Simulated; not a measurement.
# Fe2Si4Lu4, PBE: a self-consistent calculation at fixed positions

Program: an electronic-structure code (development build), plane waves with its own PAW datasets. The cell is a known structure type with other elements put in, then strained and with its atoms displaced. It was generated, and needn't be a real material.

## Input

Lengths are in Å, energies in eV and positions fractional. Keys for the starting density, mixing and convergence are left out.

```yaml
crystal:
  lattice:
    - [-0.0004, 4.07278, -0.000593]
    - [5.141066, -2.036895, -0.000802]
    - [-0.474056, 2.037686, -8.573865]
  atoms:
    - { symbol: Fe, position: [0.281109, 0.917557, 0.372108] }
    - { symbol: Fe, position: [0.729557, 0.07665, 0.618488] }
    - { symbol: Si, position: [0.387091, 0.302986, 0.56922] }
    - { symbol: Si, position: [0.665459, 0.737951, 0.428916] }
    - { symbol: Si, position: [0.470692, 0.861134, 0.86854] }
    - { symbol: Si, position: [0.484481, 0.126655, 0.125824] }
    - { symbol: Lu, position: [0.987843, 0.659643, 0.674957] }
    - { symbol: Lu, position: [0.984577, 0.304558, 0.326917] }
    - { symbol: Lu, position: [0.189578, 0.279024, 0.897002] }
    - { symbol: Lu, position: [0.819221, 0.740832, 0.106485] }
kpoints:
  mp_grid: { grid: [5, 4, 2], shift: [0.5, 0.0, 0.0] }
magnetization:
  spin_polarized: false
scf:
  occupations: { method: fermi_dirac }
  lower_state_search: "off"
hamiltonian:
  pseudopotentials: { kind: paw }
  xc: pbe
basis:
  ecutwfc: 420
```

## Result

- Free energy: -70440.7367 eV per cell, -7044.0737 eV per atom (its zero depends on the PAW datasets)
- Energy extrapolated to zero smearing: -70440.6200 eV per cell
- Valence electrons: 148
- k-points at the start of the run: 22
- Spin: not polarised

Electrons near each atom are the smooth valence density's integral over a sphere (radii in Å: Fe 1.40, Si 1.40, Lu 1.40). The spheres may overlap, only waves up to 11 Å⁻¹ are summed, and the values aren't ionic charges.

| Atom | Electrons |
|---|---|
| Fe 1 | 16.00 |
| Fe 2 | 15.96 |
| Si 3 | 3.63 |
| Si 4 | 3.77 |
| Si 5 | 3.51 |
| Si 6 | 3.56 |
| Lu 7 | 23.02 |
| Lu 8 | 23.02 |
| Lu 9 | 22.91 |
| Lu 10 | 22.95 |

Long-wave Fourier components of the smooth valence density, as its integral over the cell times exp(-iG·r), in electrons:

| h k l | d, Å | Re | Im |
|---|---|---|---|
| 0 0 1 | 8.574 | -7.72 | -0.88 |
| 0 1 0 | 5.133 | 3.51 | -1.06 |
| 0 1 -1 | 4.515 | -10.6 | 6.97 |
| 0 1 1 | 4.301 | -8.85 | -4.86 |
| 0 0 2 | 4.287 | -10.2 | 0.10 |
| 1 -1 1 | 3.713 | 44.3 | -1.19 |
| 1 0 0 | 3.712 | 43.5 | 2.91 |
| 1 -1 0 | 3.681 | 0.79 | 2.02 |
| 1 0 1 | 3.681 | 2.44 | -3.54 |
| 0 1 -2 | 3.383 | -37.5 | -1.48 |
| 0 1 2 | 3.205 | 52.7 | 0.01 |
| 1 -1 2 | 3.187 | -9.13 | 0.35 |
| 1 0 -1 | 3.186 | -7.54 | -2.98 |
| 1 0 2 | 3.127 | 35.1 | -2.20 |

This state isn't known to be the ground state.
